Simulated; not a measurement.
# Na6Al2P4, r2SCAN: a self-consistent calculation at fixed positions

Program: an electronic-structure code (development build), plane waves with its own PAW datasets. The cell is strained, with displaced atoms. It was generated, and needn't be a real material.

## Input

Lengths are in Å, energies in eV and positions fractional. Keys for the starting density, mixing and convergence are left out.

```yaml
crystal:
  lattice:
    - [-0.002954, 0.000814, 5.855381]
    - [6.527851, -0.008723, -0.003292]
    - [3.256906, 6.34282, -2.928453]
  atoms:
    - { symbol: Na, position: [0.237801, 0.49686, 0.997646] }
    - { symbol: Na, position: [0.744908, 0.50127, 0.990689] }
    - { symbol: Al, position: [0.270699, 0.005382, 0.003309] }
    - { symbol: Al, position: [0.727478, 0.015201, 0.982187] }
    - { symbol: P, position: [0.090941, 0.093894, 0.18791] }
    - { symbol: P, position: [0.889905, 0.903174, 0.799955] }
    - { symbol: P, position: [0.389993, 0.316342, 0.78031] }
    - { symbol: P, position: [0.612707, 0.70512, 0.207457] }
    - { symbol: Na, position: [0.30702, 0.990411, 0.610195] }
    - { symbol: Na, position: [0.686914, 0.003556, 0.378924] }
    - { symbol: Na, position: [0.205842, 0.609649, 0.383515] }
    - { symbol: Na, position: [0.805323, 0.382278, 0.616278] }
kpoints:
  mp_grid: { grid: [4, 3, 3], shift: [0.5, 0.0, 0.5] }
magnetization:
  spin_polarized: false
scf:
  occupations: { method: gaussian, width: 0.0212 }
  lower_state_search: "off"
hamiltonian:
  pseudopotentials: { kind: paw }
  xc: r2scan
basis:
  ecutwfc: 500
```

## Result

- Free energy: -13056.3415 eV per cell, -1088.0285 eV per atom (its zero depends on the PAW datasets)
- Energy extrapolated to zero smearing: -13056.3415 eV per cell
- Valence electrons: 80
- k-points at the start of the run: 18
- Spin: not polarised

Electrons near each atom are the smooth valence density's integral over a sphere (radii in Å: Na 1.40, Al 1.40, P 1.39). The spheres may overlap, only waves up to 11 Å⁻¹ are summed, and the values aren't ionic charges.

| Atom | Electrons |
|---|---|
| Na 1 | 8.41 |
| Na 2 | 8.43 |
| Al 3 | 2.48 |
| Al 4 | 2.58 |
| P 5 | 4.74 |
| P 6 | 4.68 |
| P 7 | 4.73 |
| P 8 | 4.71 |
| Na 9 | 8.29 |
| Na 10 | 8.33 |
| Na 11 | 8.34 |
| Na 12 | 8.33 |

Long-wave Fourier components of the smooth valence density, as the integral over the cell of the density times exp(-iG·r), in electrons:

| h k l | d, Å | Re | Im |
|---|---|---|---|
| 0 0 1 | 6.348 | 0.91 | 0.55 |
| 0 1 0 | 5.812 | -4.43 | -0.08 |
| 0 1 1 | 5.799 | -3.85 | -1.28 |
| 1 0 0 | 5.318 | -0.72 | 0.18 |
| 1 0 -1 | 5.316 | 1.78 | 0.30 |
| 1 -1 -1 | 4.361 | -0.35 | -0.14 |
| 1 1 0 | 4.357 | 0.01 | 0.06 |
| 1 -1 0 | 3.598 | -8.39 | 1.28 |
| 1 1 -1 | 3.595 | -9.40 | -0.25 |
| 1 -1 -2 | 3.591 | 8.10 | -0.98 |
| 1 1 1 | 3.589 | 7.10 | 0.59 |
| 0 1 -1 | 3.555 | -22.1 | 0.88 |
| 0 1 2 | 3.547 | -22.2 | -1.59 |
| 1 0 1 | 3.430 | 0.87 | 0.98 |

This state isn't known to be the ground state.
